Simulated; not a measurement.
# Tm4Sn2Zn10, a composed functional: a self-consistent calculation at fixed positions

Program: an electronic-structure code (development build), plane waves with its own PAW datasets. The cell is a known structure type with other elements put in, at an estimated volume. It was generated, and needn't be a real material.

## Input

Lengths are in Å, energies in eV and positions fractional. Keys for the starting density, mixing and convergence are left out.

```yaml
crystal:
  lattice:
    - [4.35585, 0.0, 0.0]
    - [2.177925, -8.060404, 0.0]
    - [0.0, 0.0, -8.831895]
  atoms:
    - { symbol: Tm, position: [0.79501, 0.40998, 0.75] }
    - { symbol: Tm, position: [0.20499, 0.59002, 0.25] }
    - { symbol: Tm, position: [0.0, 0.0, 0.0] }
    - { symbol: Tm, position: [0.0, 0.0, 0.5] }
    - { symbol: Sn, position: [0.44456, 0.11088, 0.75] }
    - { symbol: Sn, position: [0.55544, 0.88912, 0.25] }
    - { symbol: Zn, position: [0.18568, 0.62864, 0.89143] }
    - { symbol: Zn, position: [0.81432, 0.37136, 0.39143] }
    - { symbol: Zn, position: [0.81432, 0.37136, 0.10857] }
    - { symbol: Zn, position: [0.18568, 0.62864, 0.60857] }
    - { symbol: Zn, position: [0.34375, 0.3125, 0.98334] }
    - { symbol: Zn, position: [0.65625, 0.6875, 0.48334] }
    - { symbol: Zn, position: [0.65625, 0.6875, 0.01666] }
    - { symbol: Zn, position: [0.34375, 0.3125, 0.51666] }
    - { symbol: Zn, position: [0.6043, 0.7914, 0.75] }
    - { symbol: Zn, position: [0.3957, 0.2086, 0.25] }
kpoints:
  mp_grid: { grid: [4, 3, 2], shift: [0.0, 0.0, 0.0] }
magnetization:
  spin_polarized: false
scf:
  occupations: { method: fermi_dirac }
  lower_state_search: "off"
hamiltonian:
  pseudopotentials: { kind: paw }
  xc:
    exchange: { pbe: { weight: 1.0, kappa: 0.966, mu: 0.1274 } }
    correlation: pbesol
basis:
  ecutwfc: 420
```

## Result

- Free energy: -95958.2813 eV per cell, -5997.3926 eV per atom (its zero depends on the PAW datasets)
- Energy extrapolated to zero smearing: -95957.4779 eV per cell
- Valence electrons: 240
- k-points at the start of the run: 14
- Spin: not polarised

Electrons near each atom are the smooth valence density's integral over a sphere (radii in Å: Tm 1.40, Sn 1.40, Zn 1.40). The spheres may overlap, only waves up to 11 Å⁻¹ are summed, and the values aren't ionic charges.

| Atom | Electrons |
|---|---|
| Tm 1 | 20.90 |
| Tm 2 | 20.90 |
| Tm 3 | 20.79 |
| Tm 4 | 20.79 |
| Sn 5 | 12.51 |
| Sn 6 | 12.51 |
| Zn 7 | 11.44 |
| Zn 8 | 11.44 |
| Zn 9 | 11.44 |
| Zn 10 | 11.44 |
| Zn 11 | 11.50 |
| Zn 12 | 11.50 |
| Zn 13 | 11.50 |
| Zn 14 | 11.50 |
| Zn 15 | 11.33 |
| Zn 16 | 11.33 |

Long-wave Fourier components of the smooth valence density, as its integral over the cell times exp(-iG·r), in electrons:

| h k l | d, Å | Re | Im |
|---|---|---|---|
| 0 1 0 | 8.060 | -16.5 | 0.00 |
| 0 1 1 | 5.954 | 0.87 | 0.00 |
| 0 1 -1 | 5.954 | -0.87 | 0.00 |
| 0 0 2 | 4.416 | 6.01 | 0.00 |
| 1 0 0 | 4.205 | 5.78 | 0.00 |
| 1 1 0 | 4.205 | 5.77 | 0.00 |
| 0 2 0 | 4.030 | 9.35 | 0.00 |
| 0 1 2 | 3.873 | 26.1 | 0.00 |
| 0 1 -2 | 3.873 | 26.1 | 0.00 |
| 1 0 1 | 3.797 | -13.7 | 0.00 |
| 1 0 -1 | 3.797 | 13.7 | 0.00 |
| 1 1 1 | 3.797 | 13.7 | 0.00 |
| 1 1 -1 | 3.797 | -13.7 | 0.00 |
| 0 2 1 | 3.667 | -1.22 | 0.00 |

This state isn't known to be the ground state.
